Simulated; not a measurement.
# Pb2Ag2, PBE with spin-orbit coupling: a self-consistent calculation at fixed positions

Program: an electronic-structure code (development build), plane waves with its own PAW datasets. The cell is a known structure type with other elements put in, then strained and with its atoms displaced. It was generated, and needn't be a real material.

## Input

Lengths are in Å, energies in eV and positions fractional. Keys for the starting density, mixing and convergence are left out.

```yaml
crystal:
  lattice:
    - [2.290137, 3.551245, 0.019336]
    - [-2.029615, 3.400833, 0.012893]
    - [0.008802, 0.025424, 5.777588]
  atoms:
    - { symbol: Pb, position: [0.319666, 0.351819, 0.243345] }
    - { symbol: Pb, position: [0.662386, 0.701543, 0.754571] }
    - { symbol: Ag, position: [0.947518, 0.051919, 0.013814] }
    - { symbol: Ag, position: [0.041986, 0.002491, 0.493021] }
kpoints:
  mp_grid: { grid: [5, 5, 3], shift: [0.5, 0.5, 0.0] }
magnetization:
  noncollinear: true
  spin_orbit: true
scf:
  occupations: { method: gaussian, width: 0.0324 }
hamiltonian:
  pseudopotentials: { kind: paw_fr }
  xc: pbe
basis:
  ecutwfc: 420
```

## Result

- Free energy: -39074.4838 eV per cell, -9768.6210 eV per atom (its zero depends on the PAW datasets)
- Energy extrapolated to zero smearing: -39074.4836 eV per cell
- Valence electrons: 66
- k-points at the start of the run: 38
- Spin: spinor wavefunctions, with every site's spin moment under 0.01 μB

Electrons near each atom are the smooth valence density's integral over a sphere (radii in Å: Pb 1.40, Ag 1.40). The spheres may overlap, only waves up to 11 Å⁻¹ are summed, and the values aren't ionic charges.

| Atom | Electrons |
|---|---|
| Pb 1 | 12.25 |
| Pb 2 | 12.19 |
| Ag 3 | 18.31 |
| Ag 4 | 18.28 |

Long-wave Fourier components of the smooth valence density, as its integral over the cell times exp(-iG·r), in electrons:

| h k l | d, Å | Re | Im |
|---|---|---|---|
| 0 0 1 | 5.777 | 0.76 | -2.19 |
| 1 0 0 | 3.786 | 19.0 | 0.42 |
| 0 1 0 | 3.549 | 19.5 | -3.39 |
| 1 1 0 | 3.469 | 17.5 | -2.69 |
| 1 0 1 | 3.177 | -14.2 | 5.15 |
| 1 0 -1 | 3.157 | 13.1 | 9.95 |
| 0 1 1 | 3.027 | -14.6 | -3.27 |
| 0 1 -1 | 3.021 | 12.6 | -4.54 |
| 1 1 1 | 2.986 | 12.2 | 0.65 |
| 1 1 -1 | 2.963 | -11.8 | 6.58 |
| 0 0 2 | 2.889 | 9.95 | -1.23 |
| 1 0 2 | 2.304 | 23.9 | 0.14 |
| 1 0 -2 | 2.289 | 23.5 | 1.58 |
| 0 1 2 | 2.243 | 22.0 | -4.54 |

This state isn't known to be the ground state.
